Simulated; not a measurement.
# Cl6Ru2, LDA: a self-consistent calculation at fixed positions

Program: an electronic-structure code (development build), plane waves with its own PAW datasets. The cell is strained, with displaced atoms. It was generated, and needn't be a real material.

## Input

Lengths are in Å, energies in eV and positions fractional. Keys for the starting density, mixing and convergence are left out.

```yaml
crystal:
  lattice:
    - [6.249659, 0.00223, 0.00081]
    - [-3.122898, 5.398754, -0.004818]
    - [0.000747, -0.004703, 5.76769]
  atoms:
    - { symbol: Cl, position: [0.306852, 0.002709, 0.245391] }
    - { symbol: Cl, position: [0.316603, 0.314391, 0.723588] }
    - { symbol: Cl, position: [0.004056, 0.317764, 0.256608] }
    - { symbol: Cl, position: [0.704823, 0.00316, 0.754363] }
    - { symbol: Cl, position: [0.664254, 0.655288, 0.242757] }
    - { symbol: Cl, position: [0.997831, 0.682211, 0.74496] }
    - { symbol: Ru, position: [0.008197, 0.994656, 0.02006], spin: 2, spin_axis: [0.38829, -0.52724, 0.75581] }
    - { symbol: Ru, position: [0.019017, 0.015357, 0.53921], spin: 2, spin_axis: [0.70635, -0.01986, 0.70758] }
kpoints:
  mp_grid: { grid: [4, 4, 3], shift: [0.0, 0.0, 0.0] }
magnetization:
  noncollinear: true
  spin_orbit: false
scf:
  occupations: { method: fermi_dirac }
hamiltonian:
  pseudopotentials: { kind: paw }
  xc: lda
basis:
  ecutwfc: 420
```

## Result

- Free energy: -17783.7484 eV per cell, -2222.9685 eV per atom (its zero depends on the PAW datasets)
- Energy extrapolated to zero smearing: -17783.6275 eV per cell
- Valence electrons: 74
- k-points at the start of the run: 26
- Spin: spinor wavefunctions, with every site's spin moment under 0.01 μB

Electrons near each atom are the smooth valence density's integral over a sphere (radii in Å: Cl 1.28, Ru 1.40). The spheres may overlap, only waves up to 11 Å⁻¹ are summed, and the values aren't ionic charges.

| Atom | Electrons |
|---|---|
| Cl 1 | 6.21 |
| Cl 2 | 6.27 |
| Cl 3 | 6.11 |
| Cl 4 | 6.20 |
| Cl 5 | 6.07 |
| Cl 6 | 6.16 |
| Ru 7 | 15.04 |
| Ru 8 | 15.27 |

Long-wave Fourier components of the smooth valence density, as the integral over the cell of the density times exp(-iG·r), in electrons:

| h k l | d, Å | Re | Im |
|---|---|---|---|
| 0 0 1 | 5.768 | -0.46 | 1.48 |
| 1 0 0 | 5.411 | 29.1 | -2.48 |
| 1 -1 0 | 5.408 | 29.9 | -1.73 |
| 0 1 0 | 5.400 | 27.8 | -1.51 |
| 1 0 -1 | 3.947 | 0.63 | -0.61 |
| 1 -1 1 | 3.947 | -0.78 | 0.66 |
| 0 1 -1 | 3.945 | 0.94 | 0.17 |
| 1 0 1 | 3.945 | -0.41 | 3.88 |
| 1 -1 -1 | 3.943 | 0.26 | -2.20 |
| 0 1 1 | 3.939 | 0.83 | 4.61 |
| 2 -1 0 | 3.125 | 7.92 | -2.48 |
| 1 1 0 | 3.120 | 10.3 | -2.87 |
| 1 -2 0 | 3.118 | 8.99 | 0.05 |
| 0 0 2 | 2.884 | -2.35 | -8.07 |

This state isn't known to be the ground state.
